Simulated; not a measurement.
# Bi2Ba2Fe8B2, a composed functional: a self-consistent calculation at fixed positions

Program: an electronic-structure code (development build), plane waves with its own PAW datasets. The cell is a known structure type with other elements put in, at an estimated volume. It was generated, and needn't be a real material.

## Input

Lengths are in Å, energies in eV and positions fractional. Keys for the starting density, mixing and convergence are left out.

```yaml
crystal:
  lattice:
    - [0.0, 5.784802, 0.0]
    - [6.941448, -2.892401, 0.0]
    - [1.408286, 0.0, -6.858182]
  atoms:
    - { symbol: Bi, position: [0.4535, 0.907, 0.2573] }
    - { symbol: Bi, position: [0.5465, 0.093, 0.7427] }
    - { symbol: Ba, position: [0.81908, 0.63816, 0.69226] }
    - { symbol: Ba, position: [0.18092, 0.36184, 0.30774] }
    - { symbol: Fe, position: [0.3411, 0.6822, 0.5497] }
    - { symbol: Fe, position: [0.6589, 0.3178, 0.4503] }
    - { symbol: Fe, position: [0.9657, 0.9314, 0.3195] }
    - { symbol: Fe, position: [0.0343, 0.0686, 0.6805] }
    - { symbol: Fe, position: [0.61098, 0.71916, 0.0688] }
    - { symbol: Fe, position: [0.89182, 0.28084, 0.9312] }
    - { symbol: Fe, position: [0.38902, 0.28084, 0.9312] }
    - { symbol: Fe, position: [0.10818, 0.71916, 0.0688] }
    - { symbol: B, position: [0.8969, 0.7938, 0.1556] }
    - { symbol: B, position: [0.1031, 0.2062, 0.8444] }
kpoints:
  mp_grid: { grid: [4, 3, 3], shift: [0.0, 0.0, 0.0] }
magnetization:
  spin_polarized: false
scf:
  occupations: { method: fermi_dirac }
  lower_state_search: "off"
hamiltonian:
  pseudopotentials: { kind: paw }
  xc: { exchange: r2scan, correlation: pbe }
basis:
  ecutwfc: 500
```

## Result

- Free energy: -72910.4288 eV per cell, -5207.8878 eV per atom (its zero depends on the PAW datasets)
- Energy extrapolated to zero smearing: -72909.9256 eV per cell
- Valence electrons: 184
- k-points at the start of the run: 19
- Spin: not polarised

Electrons near each atom are the smooth valence density's integral over a sphere (radii in Å: Bi 1.40, Ba 1.40, Fe 1.40, B 1.15). The spheres may overlap, only waves up to 11 Å⁻¹ are summed, and the values aren't ionic charges.

| Atom | Electrons |
|---|---|
| Bi 1 | 13.10 |
| Bi 2 | 13.10 |
| Ba 3 | 7.53 |
| Ba 4 | 7.53 |
| Fe 5 | 15.47 |
| Fe 6 | 15.47 |
| Fe 7 | 15.90 |
| Fe 8 | 15.90 |
| Fe 9 | 15.91 |
| Fe 10 | 15.91 |
| Fe 11 | 15.91 |
| Fe 12 | 15.91 |
| B 13 | 4.50 |
| B 14 | 4.50 |

Long-wave Fourier components of the smooth valence density, as its integral over the cell times exp(-iG·r), in electrons:

| h k l | d, Å | Re | Im |
|---|---|---|---|
| 0 0 1 | 6.858 | 9.35 | 0.00 |
| 0 1 0 | 6.800 | 16.2 | 0.00 |
| 0 1 1 | 5.402 | 27.0 | 0.00 |
| 1 0 0 | 5.323 | -0.48 | 0.00 |
| 1 -1 0 | 5.323 | -0.48 | 0.00 |
| 0 1 -1 | 4.406 | -39.1 | 0.00 |
| 1 0 1 | 4.375 | 2.92 | 0.00 |
| 1 -1 -1 | 4.375 | 2.92 | 0.00 |
| 1 0 -1 | 4.053 | 5.08 | 0.00 |
| 1 -1 1 | 4.053 | 5.08 | 0.00 |
| 1 1 0 | 3.568 | 22.3 | 0.00 |
| 1 -2 0 | 3.568 | 22.3 | 0.00 |
| 0 0 2 | 3.429 | 10.6 | 0.00 |
| 0 2 0 | 3.400 | -43.1 | 0.00 |

This state isn't known to be the ground state.
